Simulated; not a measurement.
# Ir2Se, a composed functional: a self-consistent calculation at fixed positions

Program: an electronic-structure code (development build), plane waves with its own PAW datasets. The cell is a known structure type with other elements put in, at an estimated volume. It was generated, and needn't be a real material.

## Input

Lengths are in Å, energies in eV and positions fractional. Keys for the starting density, mixing and convergence are left out.

```yaml
crystal:
  lattice:
    - [0.0, 3.12053634, 3.12053634]
    - [3.12053634, 0.0, 3.12053634]
    - [3.12053634, 3.12053634, 0.0]
  atoms:
    - { symbol: Ir, position: [0.25, 0.25, 0.25] }
    - { symbol: Ir, position: [0.75, 0.75, 0.75] }
    - { symbol: Se, position: [0.0, 0.0, 0.0] }
kpoints:
  mp_grid: { grid: [5, 5, 5], shift: [0.0, 0.0, 0.0] }
magnetization:
  spin_polarized: false
scf:
  occupations: { method: fermi_dirac, width: 0.0534 }
  lower_state_search: "off"
hamiltonian:
  pseudopotentials: { kind: paw }
  xc: { exchange: { pbe: 0.61, rpbe: 0.39 }, correlation: lyp }
basis:
  ecutwfc: 420
```

## Result

- Free energy: -29322.2594 eV per cell, -9774.0865 eV per atom (its zero depends on the PAW datasets)
- Energy extrapolated to zero smearing: -29322.2508 eV per cell
- Valence electrons: 50
- k-points at the start of the run: 10
- Spin: not polarised

Electrons near each atom are the smooth valence density's integral over a sphere (radii in Å: Ir 1.40, Se 1.40). The spheres may overlap, only waves up to 11 Å⁻¹ are summed, and the values aren't ionic charges.

| Atom | Electrons |
|---|---|
| Ir 1 | 15.64 |
| Ir 2 | 15.64 |
| Se 3 | 15.07 |

Long-wave Fourier components of the smooth valence density, as its integral over the cell times exp(-iG·r), in electrons:

| h k l | d, Å | Re | Im |
|---|---|---|---|
| 0 1 0 | 3.603 | 11.9 | 0.00 |
| 1 0 0 | 3.603 | 11.9 | 0.00 |
| 0 0 1 | 3.603 | 11.9 | 0.00 |
| 1 1 1 | 3.603 | 11.9 | 0.00 |
| 0 1 1 | 3.120 | -9.56 | 0.00 |
| 1 0 1 | 3.120 | -9.56 | 0.00 |
| 1 1 0 | 3.120 | -9.56 | 0.00 |
| 1 -1 0 | 2.207 | 22.0 | 0.00 |
| 0 1 -1 | 2.207 | 22.0 | 0.00 |
| 1 0 -1 | 2.207 | 22.0 | 0.00 |
| 1 2 1 | 2.207 | 22.0 | 0.00 |
| 2 1 1 | 2.207 | 22.0 | 0.00 |
| 1 1 2 | 2.207 | 22.0 | 0.00 |
| 1 -1 1 | 1.882 | 7.25 | 0.00 |

This state isn't known to be the ground state.
